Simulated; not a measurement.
# Fe2ScF6, r2SCAN: a self-consistent calculation at fixed positions

Program: an electronic-structure code (development build), plane waves with its own PAW datasets. The cell is a crystal's, with a point defect. It was generated, and needn't be a real material.

## Input

Lengths are in Å, energies in eV and positions fractional. Keys for the starting density, mixing and convergence are left out.

```yaml
crystal:
  lattice:
    - [7.70885, -0.076279, -0.070463]
    - [-0.03814, 3.807365, -0.016641]
    - [-0.035231, -0.016641, 3.819896]
  atoms:
    - { symbol: Fe, position: [0.990855, 0.017655, 0.982652] }
    - { symbol: Fe, position: [0.464869, 0.009857, 0.996805] }
    - { symbol: Sc, position: [0.782326, 0.5544, 0.534535] }
    - { symbol: F, position: [0.261618, 0.916989, 0.98669] }
    - { symbol: F, position: [0.73735, 0.000744, 0.973045] }
    - { symbol: F, position: [0.992788, 0.524183, 0.990101] }
    - { symbol: F, position: [0.477467, 0.521607, 0.034173] }
    - { symbol: F, position: [0.960345, 0.982244, 0.565105] }
    - { symbol: F, position: [0.504226, 0.981394, 0.473137] }
kpoints:
  mp_grid: { grid: [3, 5, 5], shift: [0.5, 0.5, 0.5] }
magnetization:
  spin_polarized: false
scf:
  occupations: { method: fermi_dirac }
  lower_state_search: "off"
hamiltonian:
  pseudopotentials: { kind: paw }
  xc: r2scan
basis:
  ecutwfc: 500
```

## Result

- Free energy: -15969.3093 eV per cell, -1774.3677 eV per atom (its zero depends on the PAW datasets)
- Energy extrapolated to zero smearing: -15969.2027 eV per cell
- Valence electrons: 85
- k-points at the start of the run: 38
- Spin: not polarised

Electrons near each atom are the smooth valence density's integral over a sphere (radii in Å: Fe 1.40, Sc 1.40, F 0.96). The spheres may overlap, only waves up to 11 Å⁻¹ are summed, and the values aren't ionic charges.

| Atom | Electrons |
|---|---|
| Fe 1 | 17.23 |
| Fe 2 | 17.46 |
| Sc 3 | 9.35 |
| F 4 | 6.90 |
| F 5 | 6.77 |
| F 6 | 6.81 |
| F 7 | 6.78 |
| F 8 | 6.95 |
| F 9 | 6.77 |

Long-wave Fourier components of the smooth valence density, as its integral over the cell times exp(-iG·r), in electrons:

| h k l | d, Å | Re | Im |
|---|---|---|---|
| 1 0 0 | 7.707 | 1.02 | 8.15 |
| 2 0 0 | 3.853 | 28.5 | 14.7 |
| 0 0 1 | 3.819 | 30.6 | 5.25 |
| 0 1 0 | 3.807 | 29.6 | 6.46 |
| 1 0 -1 | 3.448 | 1.52 | -16.8 |
| 1 -1 0 | 3.441 | -2.50 | -5.17 |
| 1 0 1 | 3.397 | -3.92 | -4.47 |
| 1 1 0 | 3.386 | -1.64 | -5.66 |
| 2 0 -1 | 2.738 | 17.6 | 4.29 |
| 2 -1 0 | 2.736 | 16.8 | 7.36 |
| 0 1 -1 | 2.708 | 16.8 | -4.32 |
| 2 0 1 | 2.688 | 14.7 | 2.51 |
| 0 1 1 | 2.684 | 15.7 | 2.48 |
| 2 1 0 | 2.681 | 14.1 | 0.16 |

This state isn't known to be the ground state.
